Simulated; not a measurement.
# SeO2Te2, r2SCAN: a self-consistent calculation at fixed positions

Program: an electronic-structure code (development build), plane waves with its own PAW datasets. The cell is a known structure type with other elements put in, then strained and with its atoms displaced. It was generated, and needn't be a real material.

## Input

Lengths are in Å, energies in eV and positions fractional. Keys for the starting density, mixing and convergence are left out.

```yaml
crystal:
  lattice:
    - [2.024626, 3.565236, -0.022008]
    - [-1.977684, 3.538134, 0.077946]
    - [-0.177982, 0.057507, 7.039385]
  atoms:
    - { symbol: Se, position: [0.967096, 0.064812, 0.014633] }
    - { symbol: O, position: [0.310597, 0.300495, 0.639171] }
    - { symbol: O, position: [0.716097, 0.594072, 0.368438] }
    - { symbol: Te, position: [0.370403, 0.309838, 0.301572] }
    - { symbol: Te, position: [0.633523, 0.695074, 0.715797] }
kpoints:
  mp_grid: { grid: [5, 5, 3], shift: [0.0, 0.0, 0.5] }
magnetization:
  spin_polarized: false
scf:
  occupations: { method: methfessel_paxton, width: 0.0933 }
  lower_state_search: "off"
hamiltonian:
  pseudopotentials: { kind: paw }
  xc: r2scan
basis:
  ecutwfc: 500
```

## Result

- Free energy: -20599.7111 eV per cell, -4119.9422 eV per atom (its zero depends on the PAW datasets)
- Energy extrapolated to zero smearing: -20599.7108 eV per cell
- Valence electrons: 60
- k-points at the start of the run: 38
- Spin: not polarised

Electrons near each atom are the smooth valence density's integral over a sphere (radii in Å: Se 1.40, O 0.95, Te 1.40). The spheres may overlap, only waves up to 11 Å⁻¹ are summed, and the values aren't ionic charges.

| Atom | Electrons |
|---|---|
| Se 1 | 14.83 |
| O 2 | 5.54 |
| O 3 | 5.51 |
| Te 4 | 13.73 |
| Te 5 | 13.79 |

Long-wave Fourier components of the smooth valence density, as its integral over the cell times exp(-iG·r), in electrons:

| h k l | d, Å | Re | Im |
|---|---|---|---|
| 0 0 1 | 7.032 | -0.26 | -0.76 |
| 1 1 0 | 3.551 | -3.24 | -3.50 |
| 0 0 2 | 3.516 | -7.38 | -0.20 |
| 1 0 0 | 3.505 | -5.29 | 2.86 |
| 0 1 0 | 3.463 | -1.99 | -6.37 |
| 1 1 1 | 3.191 | 27.7 | -5.20 |
| 1 0 -1 | 3.183 | 23.2 | 4.31 |
| 0 1 1 | 3.173 | 2.98 | -1.57 |
| 1 1 -1 | 3.149 | 5.64 | 0.83 |
| 1 0 1 | 3.093 | 9.19 | 1.04 |
| 0 1 -1 | 3.045 | 27.4 | -3.23 |
| 0 1 2 | 2.534 | 14.9 | -8.51 |
| 1 0 -2 | 2.528 | 19.8 | 3.69 |
| 1 1 2 | 2.519 | 14.4 | -2.13 |

This state isn't known to be the ground state.
